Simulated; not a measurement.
# Mg4Se4, HSE06: a self-consistent calculation at fixed positions

Program: an electronic-structure code (development build), plane waves with its own PAW datasets. The cell is strained, with displaced atoms. It was generated, and needn't be a real material.

## Input

Lengths are in Å, energies in eV and positions fractional. Keys for the starting density, mixing and convergence are left out.

```yaml
crystal:
  lattice:
    - [-2.730139, 5.415574, 2.740743]
    - [2.600964, -2.691163, 5.319062]
    - [2.71979, 2.724088, -0.042951]
  atoms:
    - { symbol: Mg, position: [0.974984, 0.992527, 0.020849] }
    - { symbol: Mg, position: [0.968491, 0.49442, 0.513175] }
    - { symbol: Mg, position: [0.507284, 0.757381, 0.739596] }
    - { symbol: Mg, position: [0.547242, 0.273104, 0.170366] }
    - { symbol: Se, position: [0.21114, 0.357897, 0.857333] }
    - { symbol: Se, position: [0.203391, 0.867998, 0.370028] }
    - { symbol: Se, position: [0.75183, 0.1504, 0.601179] }
    - { symbol: Se, position: [0.75118, 0.639411, 0.155676] }
kpoints:
  mp_grid: { grid: [2, 2, 3], shift: [0, 0, 0] }
magnetization:
  spin_polarized: false
scf:
  occupations: { method: methfessel_paxton, width: 0.0337 }
hamiltonian:
  pseudopotentials: { kind: paw }
  xc: hse06
basis:
  ecutwfc: 420
```

## Result

The hybrid ran on the mesh above. Its free energy and density were then corrected to a 3×3×5 mesh, by adding the change that a PBE run showed between the two meshes.

- Free energy: -29588.0486 eV per cell, -3698.5061 eV per atom (its zero depends on the PAW datasets)
- Valence electrons: 104
- k-points at the start of the run: 8
- Spin: not polarised

Electrons near each atom are the smooth valence density's integral over a sphere (radii in Å: Mg 1.40, Se 1.40). The spheres may overlap, only waves up to 11 Å⁻¹ are summed, and the values aren't ionic charges.

| Atom | Electrons |
|---|---|
| Mg 1 | 9.13 |
| Mg 2 | 9.13 |
| Mg 3 | 8.79 |
| Mg 4 | 8.96 |
| Se 5 | 15.16 |
| Se 6 | 15.18 |
| Se 7 | 15.34 |
| Se 8 | 15.33 |

Long-wave Fourier components of the smooth valence density, as its integral over the cell times exp(-iG·r), in electrons:

| h k l | d, Å | Re | Im |
|---|---|---|---|
| 0 1 0 | 6.413 | -1.00 | -1.06 |
| 1 0 0 | 6.299 | 8.23 | 6.97 |
| 1 -1 0 | 4.918 | -0.49 | -1.92 |
| 1 1 0 | 4.163 | 3.24 | -1.88 |
| 0 0 1 | 3.693 | -0.67 | -1.74 |
| 1 0 1 | 3.669 | 1.66 | -3.53 |
| 1 -1 1 | 3.283 | -3.39 | -2.82 |
| 0 1 1 | 3.240 | 7.24 | -3.75 |
| 0 2 0 | 3.207 | -8.76 | 4.38 |
| 0 1 -1 | 3.162 | -17.7 | -0.85 |
| 2 0 0 | 3.149 | -15.4 | -11.0 |
| 1 1 1 | 3.095 | -13.9 | -3.78 |
| 1 -2 0 | 3.070 | -15.2 | -6.32 |
| 2 -1 0 | 3.032 | 2.95 | -3.44 |

This state isn't known to be the ground state.
